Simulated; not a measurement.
# LiSi2O4, r2SCAN: a self-consistent calculation at fixed positions

Program: an electronic-structure code (development build), plane waves with its own PAW datasets. The cell is a crystal's, with a point defect. It was generated, and needn't be a real material.

## Input

Lengths are in Å, energies in eV and positions fractional. Keys for the starting density, mixing and convergence are left out.

```yaml
crystal:
  lattice:
    - [0.032122, 4.423476, -0.003363]
    - [4.350464, 0.032122, -0.016026]
    - [2.203696, 2.230401, -3.495354]
  atoms:
    - { symbol: Li, position: [0.48809, 0.498023, 0.017685] }
    - { symbol: Si, position: [0.761316, 0.250638, 0.484888] }
    - { symbol: O, position: [0.278602, 0.392815, 0.75484] }
    - { symbol: O, position: [0.596062, 0.999866, 0.277345] }
    - { symbol: O, position: [0.981039, 0.863542, 0.72873] }
    - { symbol: O, position: [0.149075, 0.724996, 0.252107] }
    - { symbol: Si, position: [0.010299, 0.974497, 0.003912] }
kpoints:
  mp_grid: { grid: [5, 5, 5], shift: [0.0, 0.5, 0.0] }
magnetization:
  spin_polarized: false
scf:
  occupations: { method: gaussian, width: 0.1106 }
  lower_state_search: "off"
hamiltonian:
  pseudopotentials: { kind: paw }
  xc: r2scan
basis:
  ecutwfc: 500
```

## Result

- Free energy: -3757.6333 eV per cell, -536.8048 eV per atom (its zero depends on the PAW datasets)
- Energy extrapolated to zero smearing: -3757.6247 eV per cell
- Valence electrons: 35
- k-points at the start of the run: 63
- Spin: not polarised

Electrons near each atom are the smooth valence density's integral over a sphere (radii in Å: Li 1.40, Si 1.40, O 0.95). The spheres may overlap, only waves up to 11 Å⁻¹ are summed, and the values aren't ionic charges.

| Atom | Electrons |
|---|---|
| Li 1 | 3.35 |
| Si 2 | 3.17 |
| O 3 | 5.75 |
| O 4 | 5.74 |
| O 5 | 5.79 |
| O 6 | 5.87 |
| Si 7 | 7.40 |

Long-wave Fourier components of the smooth valence density, as its integral over the cell times exp(-iG·r), in electrons:

| h k l | d, Å | Re | Im |
|---|---|---|---|
| 1 0 1 | 3.737 | 2.62 | 2.91 |
| 1 0 0 | 3.732 | 2.52 | -4.33 |
| 0 1 1 | 3.703 | 2.26 | -3.64 |
| 0 1 0 | 3.679 | 2.98 | 4.37 |
| 0 0 1 | 3.486 | 0.70 | -0.42 |
| 1 1 1 | 3.124 | 0.16 | -0.02 |
| 1 -1 0 | 3.079 | 0.90 | 0.36 |
| 1 1 2 | 2.334 | 2.13 | -12.6 |
| 1 1 0 | 2.319 | 2.16 | 11.2 |
| 1 -1 -1 | 2.312 | 2.13 | -11.5 |
| 1 -1 1 | 2.303 | 2.87 | 11.6 |
| 2 0 1 | 2.212 | -7.27 | 0.48 |
| 0 2 1 | 2.175 | -6.22 | -0.22 |
| 1 0 2 | 2.058 | -3.67 | 2.16 |

This state isn't known to be the ground state.
